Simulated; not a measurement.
# Br4Lu2, a composed functional: a self-consistent calculation at fixed positions

Program: an electronic-structure code (development build), plane waves with its own PAW datasets. The cell is a known structure type with other elements put in, then strained and with its atoms displaced. It was generated, and needn't be a real material.

## Input

Lengths are in Å, energies in eV and positions fractional. Keys for the starting density, mixing and convergence are left out.

```yaml
crystal:
  lattice:
    - [6.611105, 0.077021, -0.06006]
    - [0.080379, 6.961986, 0.094583]
    - [-0.039608, 0.05977, 4.279486]
  atoms:
    - { symbol: Br, position: [0.245643, 0.346941, 0.041167] }
    - { symbol: Br, position: [0.693309, 0.673859, 0.058264] }
    - { symbol: Br, position: [0.763915, 0.167548, 0.460437] }
    - { symbol: Br, position: [0.22256, 0.824795, 0.488436] }
    - { symbol: Lu, position: [0.022615, 0.020749, 0.003435] }
    - { symbol: Lu, position: [0.436605, 0.521867, 0.43251] }
kpoints:
  mp_grid: { grid: [3, 3, 4], shift: [0.5, 0.5, 0.5] }
magnetization:
  spin_polarized: false
scf:
  occupations: { method: fermi_dirac, width: 0.0663 }
  lower_state_search: "off"
hamiltonian:
  pseudopotentials: { kind: paw }
  xc: { exchange: r2scan, correlation: pbe }
basis:
  ecutwfc: 500
```

## Result

- Free energy: -40660.1721 eV per cell, -6776.6954 eV per atom (its zero depends on the PAW datasets)
- Energy extrapolated to zero smearing: -40660.1220 eV per cell
- Valence electrons: 78
- k-points at the start of the run: 18
- Spin: not polarised

Electrons near each atom are the smooth valence density's integral over a sphere (radii in Å: Br 1.40, Lu 1.40). The spheres may overlap, only waves up to 11 Å⁻¹ are summed, and the values aren't ionic charges.

| Atom | Electrons |
|---|---|
| Br 1 | 6.30 |
| Br 2 | 6.18 |
| Br 3 | 6.14 |
| Br 4 | 6.28 |
| Lu 5 | 22.81 |
| Lu 6 | 23.03 |

Long-wave Fourier components of the smooth valence density, as its integral over the cell times exp(-iG·r), in electrons:

| h k l | d, Å | Re | Im |
|---|---|---|---|
| 0 1 0 | 6.958 | -0.47 | 0.71 |
| 1 0 0 | 6.609 | 1.16 | -12.2 |
| 1 1 0 | 4.849 | 42.2 | -0.66 |
| 1 -1 0 | 4.737 | 39.5 | 12.7 |
| 0 0 1 | 4.278 | 1.49 | -13.1 |
| 0 1 1 | 3.690 | 29.3 | 3.16 |
| 1 0 -1 | 3.622 | 34.4 | -3.41 |
| 0 1 -1 | 3.600 | 27.4 | -12.7 |
| 1 0 1 | 3.561 | 30.0 | 10.7 |
| 0 2 0 | 3.479 | 28.5 | -9.68 |
| 2 0 0 | 3.304 | 17.6 | 4.96 |
| 1 -1 -1 | 3.227 | 10.1 | 0.86 |
| 1 1 1 | 3.217 | -7.39 | -16.9 |
| 1 1 -1 | 3.199 | -10.6 | -2.93 |

This state isn't known to be the ground state.
